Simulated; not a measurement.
# Sb2Pd2, r2SCAN: a self-consistent calculation at fixed positions

Program: an electronic-structure code (development build), plane waves with its own PAW datasets. The cell matches entry 1539483 of the Crystallography Open Database, at 1.017 times its volume per atom.

## Input

Lengths are in Å, energies in eV and positions fractional. Keys for the starting density, mixing and convergence are left out.

```yaml
crystal:
  lattice:
    - [4.06332617, 0.0, 0.0]
    - [-2.03166308, 3.51894104, 0.0]
    - [0.0, 0.0, 5.55187139]
  atoms:
    - { symbol: Sb, position: [0.3333, 0.6667, 0.25] }
    - { symbol: Sb, position: [0.6666, 0.3333, 0.75] }
    - { symbol: Pd, position: [0.0, 0.0, 0.0] }
    - { symbol: Pd, position: [0.0, 0.0, 0.5] }
kpoints:
  mp_grid: { grid: [5, 5, 3], shift: [0.0, 0.0, 0.0] }
magnetization:
  spin_polarized: false
scf:
  occupations: { method: fermi_dirac }
  lower_state_search: "off"
hamiltonian:
  pseudopotentials: { kind: paw }
  xc: r2scan
basis:
  ecutwfc: 500
```

## Result

- Free energy: -26971.4215 eV per cell, -6742.8554 eV per atom (its zero depends on the PAW datasets)
- Energy extrapolated to zero smearing: -26971.3906 eV per cell
- Valence electrons: 66
- k-points at the start of the run: 18
- Spin: not polarised

Electrons near each atom are the smooth valence density's integral over a sphere (radii in Å: Sb 1.40, Pd 1.40). The spheres may overlap, only waves up to 11 Å⁻¹ are summed, and the values aren't ionic charges.

| Atom | Electrons |
|---|---|
| Sb 1 | 13.15 |
| Sb 2 | 13.15 |
| Pd 3 | 17.52 |
| Pd 4 | 17.52 |

Long-wave Fourier components of the smooth valence density, as its integral over the cell times exp(-iG·r), in electrons:

| h k l | d, Å | Re | Im |
|---|---|---|---|
| 1 0 0 | 3.519 | 16.1 | 0.00 |
| 1 -1 0 | 3.519 | 16.1 | 0.00 |
| 0 1 0 | 3.519 | 16.1 | 0.00 |
| 1 0 1 | 2.972 | -15.2 | 0.00 |
| 1 0 -1 | 2.972 | 15.2 | 0.00 |
| 1 -1 1 | 2.972 | 15.2 | 0.00 |
| 1 -1 -1 | 2.972 | -15.2 | 0.00 |
| 0 1 1 | 2.972 | 15.2 | 0.00 |
| 0 1 -1 | 2.972 | -15.2 | 0.00 |
| 0 0 2 | 2.776 | 5.34 | 0.00 |
| 1 0 2 | 2.179 | 23.2 | 0.00 |
| 1 0 -2 | 2.179 | 23.2 | 0.00 |
| 1 -1 2 | 2.179 | 23.2 | 0.00 |
| 1 -1 -2 | 2.179 | 23.2 | 0.00 |

This state isn't known to be the ground state.
